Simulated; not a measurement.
# Ti2Te2, PBE +U: a self-consistent calculation at fixed positions

Program: an electronic-structure code (development build), plane waves with its own PAW datasets. The cell is a known structure type with other elements put in, at an estimated volume. It was generated, and needn't be a real material.

## Input

Lengths are in Å, energies in eV and positions fractional. Keys for the starting density, mixing and convergence are left out.

```yaml
crystal:
  lattice:
    - [5.92374439, 2.96187219, 2.96187219]
    - [2.96187219, 5.92374439, 2.96187219]
    - [2.96187219, 2.96187219, 5.92374439]
  atoms:
    - { symbol: Ti, position: [0.0, 0.0, 0.0], spin: 2.0 }
    - { symbol: Ti, position: [0.5, 0.5, 0.5], spin: -2.0 }
    - { symbol: Te, position: [0.25, 0.25, 0.25] }
    - { symbol: Te, position: [0.75, 0.75, 0.75] }
kpoints:
  mp_grid: { grid: [5, 5, 5], shift: [0.0, 0.0, 0.0] }
magnetization:
  spin_polarized: true
scf:
  occupations: { method: gaussian, width: 0.0269 }
hamiltonian:
  pseudopotentials: { kind: paw }
  xc: pbe
  hubbard:
    projectors: all-electron-ortho-atomic
    sites: [{ species: Ti, l: d, u_eff: 6.07 }]
basis:
  ecutwfc: 420
```

## Result

- Free energy: -18955.7745 eV per cell, -4738.9436 eV per atom (its zero depends on the PAW datasets)
- Energy extrapolated to zero smearing: -18955.7745 eV per cell
- Valence electrons: 56
- k-points at the start of the run: 63 (the crystal's symmetry wasn't imposed)
- Spin: collinear
- Total spin moment of the cell: about 0.0 μB

Electrons near each atom are the smooth valence density's integral over a sphere (radii in Å: Ti 1.40, Te 1.40). The spheres may overlap, only waves up to 11 Å⁻¹ are summed, and the values aren't ionic charges. The spin moments are the program's own, from other spheres that don't overlap.

| Atom | Electrons | Spin moment, μB |
|---|---|---|
| Ti 1 | 10.53 | 1.75 |
| Ti 2 | 10.53 | -1.75 |
| Te 3 | 14.34 | 0.00 |
| Te 4 | 14.34 | 0.00 |

Long-wave Fourier components of the smooth valence density, as its integral over the cell times exp(-iG·r), in electrons:

| h k l | d, Å | Re | Im |
|---|---|---|---|
| 1 0 1 | 3.420 | -5.15 | 0.00 |
| 1 1 0 | 3.420 | -5.15 | 0.00 |
| 0 1 1 | 3.420 | -5.05 | 0.00 |
| 2 2 2 | 3.420 | -5.14 | 0.00 |
| 1 2 1 | 2.962 | 33.0 | 0.00 |
| 2 1 1 | 2.962 | 33.0 | 0.00 |
| 1 1 2 | 2.962 | 33.0 | 0.00 |
| 0 1 -1 | 2.094 | 22.9 | 0.00 |
| 1 0 -1 | 2.094 | 23.3 | 0.00 |
| 1 -1 0 | 2.094 | 23.3 | 0.00 |
| 2 3 3 | 2.094 | 23.3 | 0.00 |
| 3 2 3 | 2.094 | 22.9 | 0.00 |
| 3 3 2 | 2.094 | 22.9 | 0.00 |
| 0 0 2 | 1.786 | -1.55 | 0.00 |

This state isn't known to be the ground state.
